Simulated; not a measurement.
# Se4Nb2Na2, PBE: a self-consistent calculation at fixed positions

Program: an electronic-structure code (development build), plane waves with its own PAW datasets. The cell is strained, with displaced atoms. It was generated, and needn't be a real material.

## Input

Lengths are in Å, energies in eV and positions fractional. Keys for the starting density, mixing and convergence are left out.

```yaml
crystal:
  lattice:
    - [1.740434, 3.01119, -0.072885]
    - [-1.727433, 3.003684, -0.090034]
    - [0.075809, -0.41581, 14.824082]
  atoms:
    - { symbol: Se, position: [0.317263, 0.345258, 0.145625] }
    - { symbol: Se, position: [0.657346, 0.652778, 0.643047] }
    - { symbol: Se, position: [0.337841, 0.320311, 0.365114] }
    - { symbol: Se, position: [0.697257, 0.62484, 0.853745] }
    - { symbol: Nb, position: [0.056681, 0.961604, 0.250738], spin: 1, spin_axis: [-0.53999, -0.83936, 0.06236] }
    - { symbol: Nb, position: [0.037701, 0.983415, 0.741845], spin: 1, spin_axis: [0.43105, 0.87588, -0.21688] }
    - { symbol: Na, position: [0.012567, 0.978556, 0.000366] }
    - { symbol: Na, position: [0.021585, 0.002926, 0.497803] }
kpoints:
  mp_grid: { grid: [6, 6, 2], shift: [0.5, 0.5, 0.0] }
magnetization:
  noncollinear: true
  spin_orbit: false
scf:
  occupations: { method: fermi_dirac }
hamiltonian:
  pseudopotentials: { kind: paw }
  xc: pbe
basis:
  ecutwfc: 420
```

## Result

- Free energy: -33960.6384 eV per cell, -4245.0798 eV per atom (its zero depends on the PAW datasets)
- Energy extrapolated to zero smearing: -33960.6345 eV per cell
- Valence electrons: 108
- k-points at the start of the run: 36
- Spin: spinor wavefunctions, with every site's spin moment under 0.01 μB

Electrons near each atom are the smooth valence density's integral over a sphere (radii in Å: Se 1.40, Nb 1.40, Na 1.40). The spheres may overlap, only waves up to 11 Å⁻¹ are summed, and the values aren't ionic charges.

| Atom | Electrons |
|---|---|
| Se 1 | 15.36 |
| Se 2 | 15.43 |
| Se 3 | 15.25 |
| Se 4 | 15.26 |
| Nb 5 | 11.53 |
| Nb 6 | 11.64 |
| Na 7 | 8.30 |
| Na 8 | 8.38 |

Long-wave Fourier components of the smooth valence density, as its integral over the cell times exp(-iG·r), in electrons:

| h k l | d, Å | Re | Im |
|---|---|---|---|
| 0 0 1 | 14.807 | -1.78 | 0.40 |
| 0 0 2 | 7.403 | -19.2 | -0.63 |
| 0 0 3 | 4.936 | -0.01 | -2.23 |
| 0 0 4 | 3.702 | -13.6 | 4.06 |
| 1 0 0 | 3.010 | 6.48 | -5.20 |
| 1 1 0 | 3.004 | 6.26 | -3.84 |
| 0 1 0 | 2.997 | 1.78 | 0.87 |
| 1 1 -1 | 2.976 | -30.1 | -0.48 |
| 0 0 5 | 2.961 | 2.69 | -1.70 |
| 1 0 -1 | 2.960 | 33.0 | 0.68 |
| 0 1 -1 | 2.959 | 24.6 | 3.67 |
| 1 0 1 | 2.938 | -28.2 | 1.53 |
| 0 1 1 | 2.917 | -28.1 | -1.46 |
| 1 1 1 | 2.913 | 29.2 | 3.33 |

This state isn't known to be the ground state.
